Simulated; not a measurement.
# Pu2, r2SCAN +U: a self-consistent calculation at fixed positions

Program: an electronic-structure code (development build), plane waves with its own PAW datasets. The cell matches entry 9008548 of the Crystallography Open Database, at 1.031 times its volume per atom.

## Input

Lengths are in Å, energies in eV and positions fractional. Keys for the starting density, mixing and convergence are left out.

```yaml
crystal:
  lattice:
    - [-1.83766378, 1.83766378, 1.83766378]
    - [1.83766378, -1.83766378, 1.83766378]
    - [3.67532756, 3.67532756, -3.67532756]
  atoms:
    - { symbol: Pu, position: [0.0, 0.0, 0.0], spin: 5.0 }
    - { symbol: Pu, position: [0.0, 0.0, 0.5], spin: -5.0 }
kpoints:
  mp_grid: { grid: [7, 7, 4], shift: [0.0, 0.0, 0.0] }
magnetization:
  spin_polarized: true
scf:
  occupations: { method: fermi_dirac }
hamiltonian:
  pseudopotentials: { kind: paw }
  xc: r2scan
  hubbard:
    projectors: all-electron-ortho-atomic
    sites: [{ species: Pu, l: f, u_eff: 4.44 }]
basis:
  ecutwfc: 500
```

## Result

- Free energy: -30154.2421 eV per cell, -15077.1210 eV per atom (its zero depends on the PAW datasets)
- Energy extrapolated to zero smearing: -30154.2143 eV per cell
- Valence electrons: 32
- k-points at the start of the run: 60
- Spin: collinear
- Total spin moment of the cell: about 0.0 μB

Electrons near each atom are the smooth valence density's integral over a sphere (radii in Å: Pu 1.40). The spheres may overlap, only waves up to 11 Å⁻¹ are summed, and the values aren't ionic charges. The spin moments are the program's own, from other spheres that don't overlap.

| Atom | Electrons | Spin moment, μB |
|---|---|---|
| Pu 1 | 13.50 | 5.14 |
| Pu 2 | 13.50 | -5.14 |

Long-wave Fourier components of the smooth valence density, as the integral over the cell of the density times exp(-iG·r), in electrons:

| h k l | d, Å | Re | Im |
|---|---|---|---|
| 0 0 2 | 2.599 | 11.8 | 0.00 |
| 0 1 0 | 2.599 | 11.9 | 0.00 |
| 0 1 -2 | 2.599 | 11.9 | 0.00 |
| 1 0 0 | 2.599 | 11.9 | 0.00 |
| 1 0 -2 | 2.599 | 11.9 | 0.00 |
| 1 -1 0 | 2.599 | 12.0 | 0.00 |
| 1 1 -2 | 1.838 | 5.40 | 0.00 |
| 1 -1 2 | 1.838 | 5.33 | 0.00 |
| 1 -1 -2 | 1.838 | 5.33 | 0.00 |
| 0 1 2 | 1.500 | 2.13 | 0.00 |
| 0 1 -4 | 1.500 | 2.15 | 0.00 |
| 0 2 -2 | 1.500 | 2.43 | 0.00 |
| 1 0 2 | 1.500 | 2.13 | 0.00 |
| 1 0 -4 | 1.500 | 2.15 | 0.00 |

This state isn't known to be the ground state. An open f shell has many self-consistent states, and a run often ends in a higher one.
